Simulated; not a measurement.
# Na2Re2P2, a composed functional: a self-consistent calculation at fixed positions

Program: an electronic-structure code (development build), plane waves with its own PAW datasets. The cell is a known structure type with other elements put in, at an estimated volume. It was generated, and needn't be a real material.

## Input

Lengths are in Å, energies in eV and positions fractional. Keys for the starting density, mixing and convergence are left out.

```yaml
crystal:
  lattice:
    - [3.92080078, 0.0, 0.0]
    - [-1.96040039, 3.39551625, 0.0]
    - [0.0, 0.0, 9.18411656]
  atoms:
    - { symbol: Na, position: [0.0, 0.0, 0.0] }
    - { symbol: Na, position: [0.0, 0.0, 0.5] }
    - { symbol: Re, position: [0.3333, 0.6667, 0.75] }
    - { symbol: Re, position: [0.6666, 0.3333, 0.25] }
    - { symbol: P, position: [0.3333, 0.6667, 0.25] }
    - { symbol: P, position: [0.6666, 0.3333, 0.75] }
kpoints:
  mp_grid: { grid: [5, 5, 2], shift: [0.0, 0.0, 0.5] }
magnetization:
  spin_polarized: false
scf:
  occupations: { method: fermi_dirac }
  lower_state_search: "off"
hamiltonian:
  pseudopotentials: { kind: paw }
  xc:
    exchange: { pbe: { weight: 1.0, kappa: 0.843, mu: 0.2069 } }
    correlation: pbesol
basis:
  ecutwfc: 420
```

## Result

- Free energy: -26215.0324 eV per cell, -4369.1721 eV per atom (its zero depends on the PAW datasets)
- Energy extrapolated to zero smearing: -26214.9115 eV per cell
- Valence electrons: 58
- k-points at the start of the run: 9
- Spin: not polarised

Electrons near each atom are the smooth valence density's integral over a sphere (radii in Å: Na 1.40, Re 1.40, P 1.39). The spheres may overlap, only waves up to 11 Å⁻¹ are summed, and the values aren't ionic charges.

| Atom | Electrons |
|---|---|
| Na 1 | 8.31 |
| Na 2 | 8.31 |
| Re 3 | 13.91 |
| Re 4 | 13.91 |
| P 5 | 5.24 |
| P 6 | 5.24 |

Long-wave Fourier components of the smooth valence density, as its integral over the cell times exp(-iG·r), in electrons:

| h k l | d, Å | Re | Im |
|---|---|---|---|
| 0 0 2 | 4.592 | -14.0 | 0.00 |
| 0 1 0 | 3.396 | 2.35 | 0.00 |
| 1 0 0 | 3.396 | 2.34 | 0.00 |
| 1 -1 0 | 3.396 | 2.34 | 0.00 |
| 0 1 1 | 3.185 | -11.7 | 0.00 |
| 0 1 -1 | 3.185 | 11.7 | 0.00 |
| 1 0 1 | 3.185 | 11.7 | 0.00 |
| 1 0 -1 | 3.185 | -11.7 | 0.00 |
| 1 -1 1 | 3.185 | -11.7 | 0.00 |
| 1 -1 -1 | 3.185 | 11.7 | 0.00 |
| 0 1 2 | 2.730 | 21.6 | 0.00 |
| 0 1 -2 | 2.730 | 21.6 | 0.00 |
| 1 0 2 | 2.730 | 21.6 | 0.00 |
| 1 0 -2 | 2.730 | 21.6 | 0.00 |

This state isn't known to be the ground state.
